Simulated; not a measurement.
# NaBeH3TlTb, a composed functional: a self-consistent calculation at fixed positions

Program: an electronic-structure code (development build), plane waves with its own PAW datasets. The cell is a stack of two films. It was generated, and needn't be a real material.

## Input

Lengths are in Å, energies in eV and positions fractional. Keys for the starting density, mixing and convergence are left out.

```yaml
crystal:
  lattice:
    - [3.435112, 0.048218, 0.068257]
    - [0.048218, 3.475801, 0.022742]
    - [0.150591, 0.050174, 7.829055]
  atoms:
    - { symbol: Na, position: [0.574816, 0.262914, 0.258903] }
    - { symbol: Be, position: [0.088142, 0.754931, 0.097237] }
    - { symbol: H, position: [0.052094, 0.731417, 0.264949] }
    - { symbol: H, position: [0.581743, 0.715745, 0.09087] }
    - { symbol: H, position: [0.066616, 0.250941, 0.087115] }
    - { symbol: Tl, position: [0.987706, 0.032516, 0.816671] }
    - { symbol: Tb, position: [0.456683, 0.571849, 0.527282], spin: -5.0 }
kpoints:
  mp_grid: { grid: [5, 5, 3], shift: [0.5, 0.5, 0.0] }
magnetization:
  spin_polarized: true
scf:
  occupations: { method: fermi_dirac, width: 0.0592 }
  lower_state_search: "off"
hamiltonian:
  pseudopotentials: { kind: paw }
  xc: { exchange: r2scan, correlation: pbe }
basis:
  ecutwfc: 500
```

## Result

- Free energy: -23039.7184 eV per cell, -3291.3883 eV per atom (its zero depends on the PAW datasets)
- Valence electrons: 46
- Spin: collinear
- Total spin moment of the cell: about -6.6 μB

Electrons near each atom are the smooth valence density's integral over a sphere (radii in Å: Na 1.40, Be 1.31, H 0.66, Tl 1.40, Tb 1.40). The spheres may overlap, only waves up to 11 Å⁻¹ are summed, and the values aren't ionic charges. The spin moments are the program's own, from other spheres that don't overlap.

| Atom | Electrons | Spin moment, μB |
|---|---|---|
| Na 1 | 8.64 | -0.01 |
| Be 2 | 2.28 | 0.00 |
| H 3 | 0.75 | 0.00 |
| H 4 | 0.68 | 0.00 |
| H 5 | 0.68 | 0.01 |
| Tl 6 | 11.35 | 0.00 |
| Tb 7 | 16.82 | -6.01 |

Long-wave Fourier components of the smooth valence density, as its integral over the cell times exp(-iG·r), in electrons:

| h k l | d, Å | Re | Im |
|---|---|---|---|
| 0 0 1 | 7.824 | -9.87 | 2.32 |
| 0 0 2 | 3.912 | 0.04 | 0.39 |
| 0 1 0 | 3.475 | -4.37 | -1.56 |
| 1 0 0 | 3.432 | -9.04 | -0.22 |
| 0 1 1 | 3.190 | 8.24 | 0.63 |
| 1 0 1 | 3.189 | 17.7 | 12.8 |
| 0 1 -1 | 3.161 | 18.4 | -10.2 |
| 1 0 -1 | 3.099 | 12.0 | -6.56 |
| 1 0 2 | 2.631 | -9.93 | 1.39 |
| 0 1 2 | 2.614 | -8.71 | 17.9 |
| 0 0 3 | 2.608 | -13.8 | 8.42 |
| 0 1 -2 | 2.582 | -15.0 | 3.18 |
| 1 0 -2 | 2.532 | -6.35 | -12.0 |
| 1 1 0 | 2.476 | 18.0 | 2.42 |

This state isn't known to be the ground state. An open f shell has many self-consistent states, and a run often ends in a higher one.
